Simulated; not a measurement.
# RuPb, r2SCAN: a self-consistent calculation at fixed positions

Program: an electronic-structure code (development build), plane waves with its own PAW datasets. The cell is a known structure type with other elements put in, at an estimated volume. It was generated, and needn't be a real material.

## Input

Lengths are in Å, energies in eV and positions fractional. Keys for the starting density, mixing and convergence are left out.

```yaml
crystal:
  lattice:
    - [0.0, 2.849498, 2.849498]
    - [2.849498, 0.0, 2.849498]
    - [2.849498, 2.849498, 0.0]
  atoms:
    - { symbol: Ru, position: [0.5, 0.5, 0.5] }
    - { symbol: Pb, position: [0.0, 0.0, 0.0] }
kpoints:
  mp_grid: { grid: [6, 6, 6], shift: [0.0, 0.0, 0.0] }
magnetization:
  spin_polarized: false
scf:
  occupations: { method: methfessel_paxton, width: 0.1878 }
  lower_state_search: "off"
hamiltonian:
  pseudopotentials: { kind: paw }
  xc: r2scan
basis:
  ecutwfc: 500
```

## Result

- Free energy: -17809.7945 eV per cell, -8904.8972 eV per atom (its zero depends on the PAW datasets)
- Energy extrapolated to zero smearing: -17809.7948 eV per cell
- Valence electrons: 30
- k-points at the start of the run: 16
- Spin: not polarised

Electrons near each atom are the smooth valence density's integral over a sphere (radii in Å: Ru 1.40, Pb 1.40). The spheres may overlap, only waves up to 11 Å⁻¹ are summed, and the values aren't ionic charges.

| Atom | Electrons |
|---|---|
| Ru 1 | 14.95 |
| Pb 2 | 12.11 |

Long-wave Fourier components of the smooth valence density, as its integral over the cell times exp(-iG·r), in electrons:

| h k l | d, Å | Re | Im |
|---|---|---|---|
| 0 1 0 | 3.290 | -2.31 | 0.00 |
| 1 0 0 | 3.290 | -2.31 | 0.00 |
| 1 1 1 | 3.290 | -2.31 | 0.00 |
| 0 0 1 | 3.290 | -2.31 | 0.00 |
| 0 1 1 | 2.849 | 16.3 | 0.00 |
| 1 0 1 | 2.849 | 16.3 | 0.00 |
| 1 1 0 | 2.849 | 16.3 | 0.00 |
| 0 1 -1 | 2.015 | 10.2 | 0.00 |
| 1 0 -1 | 2.015 | 10.2 | 0.00 |
| 1 1 2 | 2.015 | 10.2 | 0.00 |
| 1 2 1 | 2.015 | 10.2 | 0.00 |
| 1 -1 0 | 2.015 | 10.2 | 0.00 |
| 2 1 1 | 2.015 | 10.2 | 0.00 |
| 0 1 2 | 1.718 | -1.19 | 0.00 |

This state isn't known to be the ground state.
